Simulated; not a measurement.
# O10Na2V4, PBE: a self-consistent calculation at fixed positions

Program: an electronic-structure code (development build), plane waves with its own PAW datasets. The cell is strained, with displaced atoms. It was generated, and needn't be a real material.

## Input

Lengths are in Å, energies in eV and positions fractional. Keys for the starting density, mixing and convergence are left out.

```yaml
crystal:
  lattice:
    - [11.37701496, 0.09622562, -0.01790548]
    - [0.03078869, 3.81205349, -0.01073058]
    - [-0.00742445, -0.01390597, 4.91395853]
  atoms:
    - { symbol: O, position: [0.24783952, 0.25102514, 0.98045952] }
    - { symbol: O, position: [0.74949936, 0.7463039, 0.01344298] }
    - { symbol: O, position: [0.92578305, 0.25286348, 0.01548676] }
    - { symbol: O, position: [0.57160599, 0.25526279, 0.00982472] }
    - { symbol: O, position: [0.42522722, 0.74868274, 0.98803858] }
    - { symbol: O, position: [0.07289375, 0.75231807, 0.98917812] }
    - { symbol: Na, position: [0.75089213, 0.24836058, 0.35840881] }
    - { symbol: Na, position: [0.25326475, 0.74729583, 0.64170795] }
    - { symbol: V, position: [0.0973334, 0.25763676, 0.11164846] }
    - { symbol: V, position: [0.40140958, 0.25285061, 0.10958756] }
    - { symbol: V, position: [0.5979467, 0.74904492, 0.88747693] }
    - { symbol: V, position: [0.90079973, 0.74850299, 0.88614324] }
    - { symbol: O, position: [0.10905313, 0.24938358, 0.45773415] }
    - { symbol: O, position: [0.38849416, 0.24952871, 0.45042643] }
    - { symbol: O, position: [0.60784525, 0.74439362, 0.53567696] }
    - { symbol: O, position: [0.88704172, 0.75031792, 0.54422115] }
kpoints:
  mp_grid: { grid: [2, 5, 4], shift: [0.0, 0.5, 0.5] }
magnetization:
  spin_polarized: false
scf:
  occupations: { method: fermi_dirac, width: 0.0462 }
  lower_state_search: "off"
hamiltonian:
  pseudopotentials: { kind: paw }
  xc: pbe
basis:
  ecutwfc: 420
```

## Result

- Free energy: -20308.4099 eV per cell, -1269.2756 eV per atom (its zero depends on the PAW datasets)
- Energy extrapolated to zero smearing: -20308.3865 eV per cell
- Valence electrons: 130
- k-points at the start of the run: 20
- Spin: not polarised

Electrons near each atom are the smooth valence density's integral over a sphere (radii in Å: O 0.95, Na 1.40, V 1.40). The spheres may overlap, only waves up to 11 Å⁻¹ are summed, and the values aren't ionic charges.

| Atom | Electrons |
|---|---|
| O 1 | 5.71 |
| O 2 | 5.72 |
| O 3 | 5.67 |
| O 4 | 5.67 |
| O 5 | 5.67 |
| O 6 | 5.67 |
| Na 7 | 8.21 |
| Na 8 | 8.22 |
| V 9 | 13.38 |
| V 10 | 13.43 |
| V 11 | 13.27 |
| V 12 | 13.42 |
| O 13 | 5.59 |
| O 14 | 5.61 |
| O 15 | 5.57 |
| O 16 | 5.61 |

Long-wave Fourier components of the smooth valence density, as the integral over the cell of the density times exp(-iG·r), in electrons:

| h k l | d, Å | Re | Im |
|---|---|---|---|
| 1 0 0 | 11.376 | -0.14 | 0.02 |
| 2 0 0 | 5.688 | 5.02 | 0.62 |
| 0 0 1 | 4.914 | 33.8 | -0.01 |
| 1 0 -1 | 4.516 | 5.31 | -0.12 |
| 1 0 1 | 4.506 | -5.19 | -0.28 |
| 0 1 0 | 3.812 | -1.33 | 0.02 |
| 3 0 0 | 3.792 | -0.12 | -0.12 |
| 2 0 -1 | 3.724 | 17.0 | 0.25 |
| 2 0 1 | 3.713 | 16.6 | -0.41 |
| 1 1 0 | 3.632 | -20.7 | -0.31 |
| 1 -1 0 | 3.596 | 20.7 | 0.56 |
| 2 1 0 | 3.191 | -0.50 | 0.13 |
| 2 -1 0 | 3.143 | 0.09 | 0.55 |
| 0 1 -1 | 3.020 | 36.4 | -0.32 |

This state isn't known to be the ground state.
